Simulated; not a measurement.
# Al2La2Si4, PBE: a self-consistent calculation at fixed positions

Program: an electronic-structure code (development build), plane waves with its own PAW datasets. The cell is a crystal's, with a point defect. It was generated, and needn't be a real material.

## Input

Lengths are in Å, energies in eV and positions fractional. Keys for the starting density, mixing and convergence are left out.

```yaml
crystal:
  lattice:
    - [2.159476, 3.665233, 0.074007]
    - [-2.093085, 3.626902, 0.050257]
    - [0.064735, 0.195552, 11.80933]
  atoms:
    - { symbol: Al, position: [0.003879, 0.998703, 0.182545] }
    - { symbol: La, position: [0.99328, 0.01591, 0.809563] }
    - { symbol: Si, position: [0.332935, 0.331813, 0.995096] }
    - { symbol: Si, position: [0.668075, 0.670206, 0.008618] }
    - { symbol: Si, position: [0.33738, 0.332211, 0.360456] }
    - { symbol: Si, position: [0.674771, 0.663677, 0.640495] }
    - { symbol: Al, position: [0.329579, 0.334628, 0.587858] }
    - { symbol: La, position: [0.673227, 0.663772, 0.414141] }
kpoints:
  mp_grid: { grid: [5, 5, 2], shift: [0.0, 0.5, 0.5] }
magnetization:
  spin_polarized: false
scf:
  occupations: { method: gaussian, width: 0.1615 }
  lower_state_search: "off"
hamiltonian:
  pseudopotentials: { kind: paw }
  xc: pbe
basis:
  ecutwfc: 420
```

## Result

- Free energy: -16117.1915 eV per cell, -2014.6489 eV per atom (its zero depends on the PAW datasets)
- Energy extrapolated to zero smearing: -16117.1511 eV per cell
- Valence electrons: 44
- k-points at the start of the run: 25
- Spin: not polarised

Electrons near each atom are the smooth valence density's integral over a sphere (radii in Å: Al 1.40, La 1.40, Si 1.40). The spheres may overlap, only waves up to 11 Å⁻¹ are summed, and the values aren't ionic charges.

| Atom | Electrons |
|---|---|
| Al 1 | 1.61 |
| La 2 | 8.19 |
| Si 3 | 3.31 |
| Si 4 | 3.27 |
| Si 5 | 3.70 |
| Si 6 | 3.53 |
| Al 7 | 2.19 |
| La 8 | 8.71 |

Long-wave Fourier components of the smooth valence density, as the integral over the cell of the density times exp(-iG·r), in electrons:

| h k l | d, Å | Re | Im |
|---|---|---|---|
| 0 0 1 | 11.804 | -3.62 | 3.10 |
| 0 0 2 | 5.902 | 2.21 | 9.53 |
| 0 0 3 | 3.935 | 1.29 | -7.25 |
| 1 0 0 | 3.701 | -0.21 | 4.30 |
| 0 1 0 | 3.644 | -0.55 | 3.26 |
| 1 1 0 | 3.644 | -0.68 | -4.05 |
| 1 0 1 | 3.559 | 4.55 | 1.82 |
| 1 1 1 | 3.515 | 3.98 | 8.05 |
| 1 0 -1 | 3.506 | 3.63 | -8.24 |
| 0 1 1 | 3.490 | 5.36 | 1.67 |
| 0 1 -1 | 3.475 | 3.22 | -8.21 |
| 1 1 -1 | 3.450 | 4.47 | -1.96 |
| 1 0 2 | 3.173 | -7.28 | 2.38 |
| 1 1 2 | 3.148 | -4.22 | -0.40 |

This state isn't known to be the ground state.
